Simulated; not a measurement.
# S4, PBE: a self-consistent calculation at fixed positions

Program: an electronic-structure code (development build), plane waves with its own PAW datasets. The cell is a known structure type with other elements put in, then strained and with its atoms displaced. It was generated, and needn't be a real material.

## Input

Lengths are in Å, energies in eV and positions fractional. Keys for the starting density, mixing and convergence are left out.

```yaml
crystal:
  lattice:
    - [2.869988, 2.058944, -0.006058]
    - [2.90528, -2.108273, -0.005243]
    - [0.01475, 0.001487, -7.665348]
  atoms:
    - { symbol: S, position: [0.08544, 0.861737, 0.90273] }
    - { symbol: S, position: [0.35561, 0.662404, 0.410687] }
    - { symbol: S, position: [0.881684, 0.082708, 0.092902] }
    - { symbol: S, position: [0.667352, 0.343547, 0.608001] }
kpoints:
  mp_grid: { grid: [5, 5, 3], shift: [0.5, 0.5, 0.5] }
magnetization:
  spin_polarized: false
scf:
  occupations: { method: fermi_dirac, width: 0.0729 }
  lower_state_search: "off"
hamiltonian:
  pseudopotentials: { kind: paw }
  xc: pbe
basis:
  ecutwfc: 420
```

## Result

- Free energy: -3605.0209 eV per cell, -901.2552 eV per atom (its zero depends on the PAW datasets)
- Energy extrapolated to zero smearing: -3604.9777 eV per cell
- Valence electrons: 24
- k-points at the start of the run: 38
- Spin: not polarised

Electrons near each atom are the smooth valence density's integral over a sphere (radii in Å: S 1.32). The spheres may overlap, only waves up to 11 Å⁻¹ are summed, and the values aren't ionic charges.

| Atom | Electrons |
|---|---|
| S 1 | 5.76 |
| S 2 | 5.21 |
| S 3 | 5.75 |
| S 4 | 5.22 |

Long-wave Fourier components of the smooth valence density, as its integral over the cell times exp(-iG·r), in electrons:

| h k l | d, Å | Re | Im |
|---|---|---|---|
| 0 0 1 | 7.665 | 0.09 | 0.62 |
| 0 0 2 | 3.833 | 4.90 | -0.20 |
| 0 1 0 | 3.407 | 1.34 | 0.89 |
| 1 0 0 | 3.352 | 1.45 | 0.74 |
| 0 1 1 | 3.115 | 6.47 | -0.09 |
| 0 1 -1 | 3.111 | 5.02 | 0.84 |
| 1 0 1 | 3.074 | 5.11 | 0.63 |
| 1 0 -1 | 3.068 | 6.67 | 0.10 |
| 1 1 0 | 2.887 | 9.14 | 0.88 |
| 1 1 1 | 2.705 | -0.09 | 1.48 |
| 1 1 -1 | 2.699 | 0.22 | 1.05 |
| 0 0 3 | 2.555 | 0.27 | -0.22 |
| 0 1 2 | 2.549 | -4.43 | 0.24 |
| 0 1 -2 | 2.544 | 5.44 | 0.69 |

This state isn't known to be the ground state.
